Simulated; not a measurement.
# Pd3S7P2, a composed functional: a self-consistent calculation at fixed positions

Program: an electronic-structure code (development build), plane waves with its own PAW datasets. The cell is a crystal's, with a point defect. It was generated, and needn't be a real material.

## Input

Lengths are in Å, energies in eV and positions fractional. Keys for the starting density, mixing and convergence are left out.

```yaml
crystal:
  lattice:
    - [6.886894, -0.004041, 0.061917]
    - [-3.446947, 5.682373, 0.017171]
    - [0.065567, 0.058852, 7.070273]
  atoms:
    - { symbol: Pd, position: [0.517981, 0.997312, 0.991205] }
    - { symbol: Pd, position: [0.982218, 0.50074, 0.001496] }
    - { symbol: Pd, position: [0.480496, 0.496945, 0.994571] }
    - { symbol: S, position: [0.160102, 0.811049, 0.182548] }
    - { symbol: S, position: [0.166251, 0.338193, 0.16859] }
    - { symbol: S, position: [0.650508, 0.84024, 0.161961] }
    - { symbol: S, position: [0.826536, 0.184552, 0.824786] }
    - { symbol: S, position: [0.328427, 0.154058, 0.831073] }
    - { symbol: S, position: [0.823034, 0.642528, 0.821152] }
    - { symbol: P, position: [0.322354, 0.671971, 0.31] }
    - { symbol: P, position: [0.669705, 0.344476, 0.680516] }
    - { symbol: S, position: [0.645456, 0.308148, 0.413299] }
kpoints:
  mp_grid: { grid: [3, 3, 3], shift: [0.0, 0.0, 0.0] }
magnetization:
  spin_polarized: false
scf:
  occupations: { method: fermi_dirac, width: 0.0179 }
  lower_state_search: "off"
hamiltonian:
  pseudopotentials: { kind: paw }
  xc:
    exchange: { pbe: { weight: 1.0, kappa: 1.071, mu: 0.2169 } }
    correlation: pbesol
basis:
  ecutwfc: 420
```

## Result

- Free energy: -28810.7295 eV per cell, -2400.8941 eV per atom (its zero depends on the PAW datasets)
- Energy extrapolated to zero smearing: -28810.7295 eV per cell
- Valence electrons: 106
- k-points at the start of the run: 14
- Spin: not polarised

Electrons near each atom are the smooth valence density's integral over a sphere (radii in Å: Pd 1.40, S 1.32, P 1.39). The spheres may overlap, only waves up to 11 Å⁻¹ are summed, and the values aren't ionic charges.

| Atom | Electrons |
|---|---|
| Pd 1 | 17.88 |
| Pd 2 | 17.86 |
| Pd 3 | 17.73 |
| S 4 | 5.71 |
| S 5 | 5.59 |
| S 6 | 5.75 |
| S 7 | 5.77 |
| S 8 | 5.48 |
| S 9 | 5.78 |
| P 10 | 5.03 |
| P 11 | 5.67 |
| S 12 | 5.50 |

Long-wave Fourier components of the smooth valence density, as its integral over the cell times exp(-iG·r), in electrons:

| h k l | d, Å | Re | Im |
|---|---|---|---|
| 0 0 1 | 7.069 | 56.0 | -1.34 |
| 1 -1 0 | 5.892 | -19.7 | -2.63 |
| 1 0 0 | 5.885 | -18.0 | 5.30 |
| 0 1 0 | 5.680 | -17.8 | -4.38 |
| 1 0 1 | 4.578 | -20.1 | -1.74 |
| 1 -1 1 | 4.542 | -0.36 | 6.91 |
| 1 -1 -1 | 4.511 | -19.9 | 3.99 |
| 1 0 -1 | 4.470 | 0.05 | -0.99 |
| 0 1 1 | 4.464 | -1.21 | 3.91 |
| 0 1 -1 | 4.392 | -20.0 | 2.26 |
| 0 0 2 | 3.534 | 26.4 | 4.72 |
| 2 -1 0 | 3.443 | -11.2 | -9.22 |
| 1 -2 0 | 3.320 | -11.1 | 2.92 |
| 1 1 0 | 3.316 | -11.4 | 1.68 |

This state isn't known to be the ground state.
